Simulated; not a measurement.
# Au2Se4Sn, PBE: a self-consistent calculation at fixed positions

Program: an electronic-structure code (development build), plane waves with its own PAW datasets. The cell is a known structure type with other elements put in, at an estimated volume. It was generated, and needn't be a real material.

## Input

Lengths are in Å, energies in eV and positions fractional. Keys for the starting density, mixing and convergence are left out.

```yaml
crystal:
  lattice:
    - [0.0, 5.616095, 0.0]
    - [5.616095, 0.0, 0.0]
    - [2.808047, 2.808047, -5.617553]
  atoms:
    - { symbol: Au, position: [0.5, 0.5, 0.0] }
    - { symbol: Au, position: [0.25, 0.75, 0.5] }
    - { symbol: Se, position: [0.876, 0.3123, 0.7792] }
    - { symbol: Se, position: [0.6877, 0.6552, 0.2208] }
    - { symbol: Se, position: [0.3448, 0.9085, 0.7792] }
    - { symbol: Se, position: [0.0915, 0.124, 0.2208] }
    - { symbol: Sn, position: [0.75, 0.25, 0.5] }
kpoints:
  mp_grid: { grid: [4, 4, 3], shift: [0.5, 0.5, 0.0] }
magnetization:
  spin_polarized: false
scf:
  occupations: { method: fermi_dirac }
  lower_state_search: "off"
hamiltonian:
  pseudopotentials: { kind: paw }
  xc: pbe
basis:
  ecutwfc: 420
```

## Result

- Free energy: -54199.0025 eV per cell, -7742.7146 eV per atom (its zero depends on the PAW datasets)
- Energy extrapolated to zero smearing: -54198.9133 eV per cell
- Valence electrons: 116
- k-points at the start of the run: 24
- Spin: not polarised

Electrons near each atom are the smooth valence density's integral over a sphere (radii in Å: Au 1.40, Se 1.40, Sn 1.40). The spheres may overlap, only waves up to 11 Å⁻¹ are summed, and the values aren't ionic charges.

| Atom | Electrons |
|---|---|
| Au 1 | 17.87 |
| Au 2 | 17.78 |
| Se 3 | 15.02 |
| Se 4 | 15.02 |
| Se 5 | 15.02 |
| Se 6 | 15.02 |
| Sn 7 | 12.53 |

Long-wave Fourier components of the smooth valence density, as its integral over the cell times exp(-iG·r), in electrons:

| h k l | d, Å | Re | Im |
|---|---|---|---|
| 0 0 1 | 5.618 | -1.30 | 0.00 |
| 0 1 0 | 5.023 | -7.42 | 1.22 |
| 1 0 0 | 5.023 | -7.42 | -1.22 |
| 0 1 1 | 5.023 | -7.42 | -1.22 |
| 1 0 1 | 5.023 | -7.42 | 1.22 |
| 1 -1 0 | 3.971 | -8.35 | 0.00 |
| 1 1 1 | 3.971 | -8.35 | 0.00 |
| 1 -1 1 | 3.243 | 33.8 | -42.5 |
| 1 -1 -1 | 3.243 | 33.8 | 42.5 |
| 1 1 0 | 3.243 | 33.8 | -42.5 |
| 1 1 2 | 3.243 | 33.8 | 42.5 |
| 0 1 2 | 3.116 | -16.3 | 7.64 |
| 0 1 -1 | 3.116 | -16.3 | -7.64 |
| 1 0 2 | 3.116 | -16.3 | -7.64 |

This state isn't known to be the ground state.
